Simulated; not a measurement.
# Pb4O2F2Cl2Se2Au2, r2SCAN: a self-consistent calculation at fixed positions

Program: an electronic-structure code (development build), plane waves with its own PAW datasets. The cell is a stack of two films. It was generated, and needn't be a real material.

## Input

Lengths are in Å, energies in eV and positions fractional. Keys for the starting density, mixing and convergence are left out.

```yaml
crystal:
  lattice:
    - [5.514742, -0.02306, -0.001749]
    - [0.029115, -6.944534, 0.047991]
    - [-0.002526, -0.054911, 7.860201]
  atoms:
    - { symbol: Pb, position: [6.6e-05, 0.197263, 0.13824] }
    - { symbol: Pb, position: [0.426564, 0.057007, 0.470932] }
    - { symbol: Pb, position: [0.018587, 0.386935, 0.617612] }
    - { symbol: Pb, position: [0.420243, 0.558095, 0.283176] }
    - { symbol: O, position: [0.226902, 0.285815, 0.383699] }
    - { symbol: O, position: [0.214954, 0.463656, 0.040069] }
    - { symbol: F, position: [0.722949, 0.271877, 0.372061] }
    - { symbol: F, position: [0.713532, 0.467077, 0.059339] }
    - { symbol: Cl, position: [0.987224, 0.795108, 0.36087] }
    - { symbol: Cl, position: [0.412846, 0.962182, 0.036551] }
    - { symbol: Se, position: [0.429399, 0.340457, 0.832499] }
    - { symbol: Se, position: [0.970397, 0.690526, 0.849397] }
    - { symbol: Au, position: [0.681871, 0.993735, 0.875861] }
    - { symbol: Au, position: [0.171775, 0.025074, 0.854898] }
kpoints:
  mp_grid: { grid: [3, 3, 3], shift: [0.5, 0.0, 0.5] }
magnetization:
  spin_polarized: false
scf:
  occupations: { method: fermi_dirac }
  lower_state_search: "off"
hamiltonian:
  pseudopotentials: { kind: paw }
  xc: r2scan
basis:
  ecutwfc: 500
```

## Result

- Free energy: -89885.7079 eV per cell, -6420.4077 eV per atom (its zero depends on the PAW datasets)
- Energy extrapolated to zero smearing: -89885.6288 eV per cell
- Valence electrons: 166
- k-points at the start of the run: 14
- Spin: not polarised

Electrons near each atom are the smooth valence density's integral over a sphere (radii in Å: Pb 1.40, O 0.95, F 0.96, Cl 1.28, Se 1.40, Au 1.40). The spheres may overlap, only waves up to 11 Å⁻¹ are summed, and the values aren't ionic charges.

| Atom | Electrons |
|---|---|
| Pb 1 | 11.94 |
| Pb 2 | 12.00 |
| Pb 3 | 11.94 |
| Pb 4 | 11.85 |
| O 5 | 5.75 |
| O 6 | 5.53 |
| F 7 | 6.72 |
| F 8 | 6.69 |
| Cl 9 | 6.18 |
| Cl 10 | 7.32 |
| Se 11 | 14.90 |
| Se 12 | 14.90 |
| Au 13 | 18.36 |
| Au 14 | 18.44 |

Long-wave Fourier components of the smooth valence density, as its integral over the cell times exp(-iG·r), in electrons:

| h k l | d, Å | Re | Im |
|---|---|---|---|
| 0 0 1 | 7.860 | 28.4 | 16.8 |
| 0 1 0 | 6.944 | 8.89 | -27.3 |
| 1 0 0 | 5.515 | 5.06 | -14.9 |
| 0 1 1 | 5.240 | 6.06 | 21.7 |
| 0 1 -1 | 5.168 | 12.6 | -9.58 |
| 1 0 -1 | 4.516 | 3.17 | -4.26 |
| 1 0 1 | 4.513 | 4.54 | 12.4 |
| 1 1 0 | 4.336 | -13.2 | 9.71 |
| 1 -1 0 | 4.301 | 4.39 | -8.15 |
| 0 0 2 | 3.930 | -1.63 | 46.1 |
| 1 1 1 | 3.810 | -11.4 | -16.1 |
| 1 -1 -1 | 3.788 | -6.10 | -1.53 |
| 1 1 -1 | 3.784 | 23.3 | 25.4 |
| 1 -1 1 | 3.759 | 30.0 | -2.02 |

This state isn't known to be the ground state.
